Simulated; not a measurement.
# Zn2CuSb2O8, PBEsol: a self-consistent calculation at fixed positions

Program: an electronic-structure code (development build), plane waves with its own PAW datasets. The cell is a known structure type with other elements put in, at an estimated volume. It was generated, and needn't be a real material.

## Input

Lengths are in Å, energies in eV and positions fractional. Keys for the starting density, mixing and convergence are left out.

```yaml
crystal:
  lattice:
    - [5.224638, 0.0, 0.0]
    - [0.483315, 6.911673, 0.0]
    - [-2.081869, -1.808772, 4.689333]
  atoms:
    - { symbol: Zn, position: [0.2332, 0.1855, 0.742] }
    - { symbol: Zn, position: [0.7668, 0.8145, 0.258] }
    - { symbol: Cu, position: [0.5, 0.5, 0.5] }
    - { symbol: Sb, position: [0.8607, 0.2785, 0.136] }
    - { symbol: Sb, position: [0.1393, 0.7215, 0.864] }
    - { symbol: O, position: [0.18, 0.342, 0.123] }
    - { symbol: O, position: [0.82, 0.658, 0.877] }
    - { symbol: O, position: [0.892, 0.116, 0.339] }
    - { symbol: O, position: [0.108, 0.884, 0.661] }
    - { symbol: O, position: [0.65, 0.163, 0.755] }
    - { symbol: O, position: [0.35, 0.837, 0.245] }
    - { symbol: O, position: [0.748, 0.527, 0.283] }
    - { symbol: O, position: [0.252, 0.473, 0.717] }
kpoints:
  mp_grid: { grid: [4, 3, 4], shift: [0.0, 0.0, 0.0] }
magnetization:
  spin_polarized: false
scf:
  occupations: { method: methfessel_paxton, width: 0.0487 }
  lower_state_search: "off"
hamiltonian:
  pseudopotentials: { kind: paw }
  xc: pbesol
basis:
  ecutwfc: 420
```

## Result

- Free energy: -30444.9962 eV per cell, -2341.9228 eV per atom (its zero depends on the PAW datasets)
- Energy extrapolated to zero smearing: -30444.9961 eV per cell
- Valence electrons: 121
- k-points at the start of the run: 26
- Spin: not polarised

Electrons near each atom are the smooth valence density's integral over a sphere (radii in Å: Zn 1.40, Cu 1.40, Sb 1.40, O 0.95). The spheres may overlap, only waves up to 11 Å⁻¹ are summed, and the values aren't ionic charges.

| Atom | Electrons |
|---|---|
| Zn 1 | 11.35 |
| Zn 2 | 11.35 |
| Cu 3 | 18.39 |
| Sb 4 | 14.88 |
| Sb 5 | 14.88 |
| O 6 | 5.78 |
| O 7 | 5.78 |
| O 8 | 5.76 |
| O 9 | 5.76 |
| O 10 | 5.67 |
| O 11 | 5.67 |
| O 12 | 5.79 |
| O 13 | 5.79 |

Long-wave Fourier components of the smooth valence density, as its integral over the cell times exp(-iG·r), in electrons:

| h k l | d, Å | Re | Im |
|---|---|---|---|
| 0 1 0 | 6.449 | -16.6 | 0.00 |
| 1 0 0 | 4.812 | 6.61 | 0.00 |
| 0 0 1 | 4.689 | -2.62 | 0.00 |
| 0 1 -1 | 4.677 | 7.26 | 0.00 |
| 1 0 -1 | 4.279 | -8.48 | 0.00 |
| 1 1 -1 | 4.086 | 3.42 | 0.00 |
| 1 -1 0 | 4.010 | 14.4 | 0.00 |
| 1 1 0 | 3.720 | 14.9 | 0.00 |
| 0 1 1 | 3.273 | 8.10 | 0.00 |
| 0 2 -1 | 3.261 | -51.8 | 0.00 |
| 0 2 0 | 3.224 | -12.5 | 0.00 |
| 1 -1 -1 | 3.204 | -41.1 | 0.00 |
| 1 2 -1 | 2.971 | 15.9 | 0.00 |
| 1 -1 1 | 2.912 | -6.67 | 0.00 |

This state isn't known to be the ground state.
